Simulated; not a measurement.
# Ni3Dy, PBE: a self-consistent calculation at fixed positions

Program: an electronic-structure code (development build), plane waves with its own PAW datasets. The cell is a known structure type with other elements put in, at an estimated volume. It was generated, and needn't be a real material.

## Input

Lengths are in Å, energies in eV and positions fractional. Keys for the starting density, mixing and convergence are left out.

```yaml
crystal:
  lattice:
    - [0.0, 3.41907779, 3.41907779]
    - [3.41907779, 0.0, 3.41907779]
    - [3.41907779, 3.41907779, 0.0]
  atoms:
    - { symbol: Ni, position: [0.5, 0.5, 0.5], spin: 2.0 }
    - { symbol: Dy, position: [0.0, 0.0, 0.0], spin: -5.0 }
    - { symbol: Ni, position: [0.25, 0.25, 0.25], spin: 2.0 }
    - { symbol: Ni, position: [0.75, 0.75, 0.75], spin: -2.0 }
kpoints:
  mp_grid: { grid: [5, 5, 5], shift: [0.0, 0.0, 0.0] }
magnetization:
  spin_polarized: true
scf:
  occupations: { method: cold, width: 0.0189 }
hamiltonian:
  pseudopotentials: { kind: paw }
  xc: pbe
basis:
  ecutwfc: 420
```

## Result

- Free energy: -28123.1123 eV per cell, -7030.7781 eV per atom (its zero depends on the PAW datasets)
- Energy extrapolated to zero smearing: -28123.1121 eV per cell
- Valence electrons: 74
- k-points at the start of the run: 63 (the crystal's symmetry wasn't imposed)
- Spin: collinear
- Total spin moment of the cell: about -5.7 μB

Electrons near each atom are the smooth valence density's integral over a sphere (radii in Å: Ni 1.38, Dy 1.40). The spheres may overlap, only waves up to 11 Å⁻¹ are summed, and the values aren't ionic charges. The spin moments are the program's own, from other spheres that don't overlap.

| Atom | Electrons | Spin moment, μB |
|---|---|---|
| Ni 1 | 17.02 | -0.50 |
| Dy 2 | 17.64 | -4.71 |
| Ni 3 | 17.15 | -0.23 |
| Ni 4 | 17.15 | -0.23 |

Long-wave Fourier components of the smooth valence density, as its integral over the cell times exp(-iG·r), in electrons:

| h k l | d, Å | Re | Im |
|---|---|---|---|
| 0 1 0 | 3.948 | -0.38 | 0.00 |
| 1 0 0 | 3.948 | -0.37 | 0.00 |
| 0 0 1 | 3.948 | -0.38 | 0.00 |
| 1 1 1 | 3.948 | -0.38 | 0.00 |
| 0 1 1 | 3.419 | -0.77 | 0.00 |
| 1 0 1 | 3.419 | -0.77 | 0.00 |
| 1 1 0 | 3.419 | -0.77 | 0.00 |
| 0 1 -1 | 2.418 | 46.6 | 0.00 |
| 1 0 -1 | 2.418 | 46.6 | 0.00 |
| 1 -1 0 | 2.418 | 46.6 | 0.00 |
| 1 1 2 | 2.418 | 46.6 | 0.00 |
| 1 2 1 | 2.418 | 46.6 | 0.00 |
| 2 1 1 | 2.418 | 46.6 | 0.00 |
| 0 2 1 | 2.062 | -1.80 | 0.00 |

This state isn't known to be the ground state. An open f shell has many self-consistent states, and a run often ends in a higher one.
